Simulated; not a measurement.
# Bi2O4ILa, revPBE with spin-orbit coupling: a self-consistent calculation at fixed positions

Program: an electronic-structure code (development build), plane waves with its own PAW datasets. The cell is a known structure type with other elements put in, at an estimated volume, with no exact symmetry. It was generated, and needn't be a real material.

## Input

Lengths are in Å, energies in eV and positions fractional. Keys for the starting density, mixing and convergence are left out.

```yaml
crystal:
  lattice:
    - [3.95887949, 0.0379915, 0.00059917]
    - [0.0379915, 3.91263873, -0.02327119]
    - [0.00145832, -0.05670086, 9.65605936]
  atoms:
    - { symbol: Bi, position: [0.500474, 0.516797, 0.73889] }
    - { symbol: Bi, position: [0.505695, 0.501003, 0.27244] }
    - { symbol: O, position: [0.506455, 0.997892, 0.85213] }
    - { symbol: O, position: [9.9e-05, 0.49663, 0.852234] }
    - { symbol: O, position: [0.483158, 0.003426, 0.133114] }
    - { symbol: O, position: [0.988192, 0.500145, 0.143129] }
    - { symbol: I, position: [0.003314, 0.999714, 0.503363] }
    - { symbol: La, position: [0.994853, 0.004708, 0.005397] }
kpoints:
  mp_grid: { grid: [5, 5, 2], shift: [0.5, 0.0, 0.5] }
magnetization:
  noncollinear: true
  spin_orbit: true
scf:
  occupations: { method: fermi_dirac }
hamiltonian:
  pseudopotentials: { kind: paw_fr }
  xc: revpbe
basis:
  ecutwfc: 420
```

## Result

- Free energy: -40961.6987 eV per cell, -5120.2123 eV per atom (its zero depends on the PAW datasets)
- Energy extrapolated to zero smearing: -40961.6986 eV per cell
- Valence electrons: 82
- k-points at the start of the run: 25
- Spin: spinor wavefunctions, with every site's spin moment under 0.01 μB

Electrons near each atom are the smooth valence density's integral over a sphere (radii in Å: Bi 1.40, O 0.95, I 1.40, La 1.40). The spheres may overlap, only waves up to 11 Å⁻¹ are summed, and the values aren't ionic charges.

| Atom | Electrons |
|---|---|
| Bi 1 | 12.77 |
| Bi 2 | 12.63 |
| O 3 | 5.69 |
| O 4 | 5.68 |
| O 5 | 5.68 |
| O 6 | 5.68 |
| I 7 | 15.14 |
| La 8 | 8.44 |

Long-wave Fourier components of the smooth valence density, as the integral over the cell of the density times exp(-iG·r), in electrons:

| h k l | d, Å | Re | Im |
|---|---|---|---|
| 0 0 1 | 9.656 | 5.49 | 0.59 |
| 0 0 2 | 4.828 | -5.95 | 0.21 |
| 1 0 0 | 3.958 | -1.38 | 0.36 |
| 0 1 0 | 3.912 | -1.35 | 0.79 |
| 1 0 1 | 3.663 | -4.37 | 0.13 |
| 1 0 -1 | 3.662 | -4.45 | 0.62 |
| 0 1 -1 | 3.641 | -3.00 | -0.59 |
| 0 1 1 | 3.611 | -4.90 | -0.11 |
| 0 0 3 | 3.219 | -17.9 | -1.92 |
| 1 0 2 | 3.062 | 29.2 | -2.13 |
| 1 0 -2 | 3.060 | 30.0 | 1.26 |
| 0 1 -2 | 3.057 | 30.7 | 0.94 |
| 0 1 2 | 3.022 | 30.3 | -2.80 |
| 1 1 0 | 2.810 | 10.4 | -1.92 |

This state isn't known to be the ground state.
